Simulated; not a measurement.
# Zr2C4, r2SCAN +U: a self-consistent calculation at fixed positions

Program: an electronic-structure code (development build), plane waves with its own PAW datasets. The cell is a known structure type with other elements put in, at an estimated volume. It was generated, and needn't be a real material.

## Input

Lengths are in Å, energies in eV and positions fractional. Keys for the starting density, mixing and convergence are left out.

```yaml
crystal:
  lattice:
    - [2.857418, 1.855353, 0.0]
    - [2.857418, -1.855353, 0.0]
    - [1.388898, 0.0, -5.570556]
  atoms:
    - { symbol: Zr, position: [0.202, 0.798, 0.75] }
    - { symbol: Zr, position: [0.798, 0.202, 0.25] }
    - { symbol: C, position: [0.422, 0.158, 0.918] }
    - { symbol: C, position: [0.842, 0.578, 0.582] }
    - { symbol: C, position: [0.578, 0.842, 0.082] }
    - { symbol: C, position: [0.158, 0.422, 0.418] }
kpoints:
  mp_grid: { grid: [6, 6, 3], shift: [0.0, 0.0, 0.5] }
magnetization:
  spin_polarized: false
scf:
  occupations: { method: fermi_dirac }
  lower_state_search: "off"
hamiltonian:
  pseudopotentials: { kind: paw }
  xc: r2scan
  hubbard:
    projectors: all-electron-ortho-atomic
    sites: [{ species: Zr, l: d, u_eff: 4.81 }]
basis:
  ecutwfc: 500
```

## Result

- Free energy: -9385.9109 eV per cell, -1564.3185 eV per atom (its zero depends on the PAW datasets)
- Energy extrapolated to zero smearing: -9385.8831 eV per cell
- Valence electrons: 40
- k-points at the start of the run: 34
- Spin: not polarised

Electrons near each atom are the smooth valence density's integral over a sphere (radii in Å: Zr 1.40, C 1.06). The spheres may overlap, only waves up to 11 Å⁻¹ are summed, and the values aren't ionic charges.

| Atom | Electrons |
|---|---|
| Zr 1 | 10.62 |
| Zr 2 | 10.62 |
| C 3 | 4.66 |
| C 4 | 4.66 |
| C 5 | 4.66 |
| C 6 | 4.66 |

Eigenvalues of the Hubbard occupation matrices (for one spin):

- Zr 1 4d: 0.18 0.22 0.26 0.33 0.35
- Zr 2 4d: 0.18 0.22 0.26 0.33 0.35

Long-wave Fourier components of the smooth valence density, as its integral over the cell times exp(-iG·r), in electrons:

| h k l | d, Å | Re | Im |
|---|---|---|---|
| 0 1 0 | 3.084 | 1.72 | 0.00 |
| 1 0 0 | 3.084 | 1.72 | 0.00 |
| 0 1 1 | 2.866 | -4.17 | 0.00 |
| 1 0 1 | 2.866 | 4.17 | 0.00 |
| 0 0 2 | 2.785 | -6.40 | 0.00 |
| 1 1 0 | 2.772 | 2.75 | 0.00 |
| 0 1 -1 | 2.556 | 13.3 | 0.00 |
| 1 0 -1 | 2.556 | -13.3 | 0.00 |
| 1 1 2 | 2.257 | -13.7 | 0.00 |
| 0 1 2 | 2.221 | 0.96 | 0.00 |
| 1 0 2 | 2.221 | 0.96 | 0.00 |
| 0 1 -2 | 1.941 | -5.14 | 0.00 |
| 1 0 -2 | 1.941 | -5.14 | 0.00 |
| 1 -1 0 | 1.855 | -4.62 | 0.00 |

This state isn't known to be the ground state.
